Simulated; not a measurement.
# LiInO2, r2SCAN0: a self-consistent calculation at fixed positions

Program: an electronic-structure code (development build), plane waves with its own PAW datasets. The cell is a known structure type with other elements put in, at an estimated volume. It was generated, and needn't be a real material.

## Input

Lengths are in Å, energies in eV and positions fractional. Keys for the starting density, mixing and convergence are left out.

```yaml
crystal:
  lattice:
    - [1.503614, 2.604334, 0.0]
    - [-1.503614, 2.604334, 0.0]
    - [0.0, -1.736219, 5.088833]
  atoms:
    - { symbol: Li, position: [0.0, 0.0, 0.0] }
    - { symbol: In, position: [0.5, 0.5, 0.5] }
    - { symbol: O, position: [0.2375, 0.2375, 0.7125] }
    - { symbol: O, position: [0.7625, 0.7625, 0.2875] }
kpoints:
  mp_grid: { grid: [5, 5, 2], shift: [0, 0, 0] }
magnetization:
  spin_polarized: false
scf:
  occupations: { method: methfessel_paxton, width: 0.2129 }
hamiltonian:
  pseudopotentials: { kind: paw }
  xc: r2scan0
basis:
  ecutwfc: 500
```

## Result

The hybrid ran on the mesh above. Its free energy and density were then corrected to a 7×7×4 mesh, by adding the change that an r2SCAN run showed between the two meshes.

- Free energy: -6954.7895 eV per cell, -1738.6974 eV per atom (its zero depends on the PAW datasets)
- Valence electrons: 28
- k-points at the start of the run: 18
- Spin: not polarised

Electrons near each atom are the smooth valence density's integral over a sphere (radii in Å: Li 1.40, In 1.40, O 0.95). The spheres may overlap, only waves up to 11 Å⁻¹ are summed, and the values aren't ionic charges.

| Atom | Electrons |
|---|---|
| Li 1 | 2.85 |
| In 2 | 12.34 |
| O 3 | 5.88 |
| O 4 | 5.88 |

Long-wave Fourier components of the smooth valence density, as the integral over the cell of the density times exp(-iG·r), in electrons:

| h k l | d, Å | Re | Im |
|---|---|---|---|
| 0 0 1 | 5.089 | -10.5 | 0.00 |
| 0 1 0 | 2.567 | -4.22 | 0.00 |
| 1 0 0 | 2.567 | -4.22 | 0.00 |
| 1 1 -1 | 2.567 | -4.22 | 0.00 |
| 0 0 2 | 2.544 | 1.00 | 0.00 |
| 0 1 -1 | 2.465 | 0.18 | 0.00 |
| 1 0 -1 | 2.465 | 0.18 | 0.00 |
| 1 1 0 | 2.465 | 0.18 | 0.00 |
| 0 1 1 | 2.151 | 13.4 | 0.00 |
| 1 1 -2 | 2.151 | 13.4 | 0.00 |
| 1 0 1 | 2.151 | 13.4 | 0.00 |
| 0 1 -2 | 1.982 | -1.01 | 0.00 |
| 1 1 1 | 1.982 | -1.01 | 0.00 |
| 1 0 -2 | 1.982 | -1.01 | 0.00 |

This state isn't known to be the ground state.
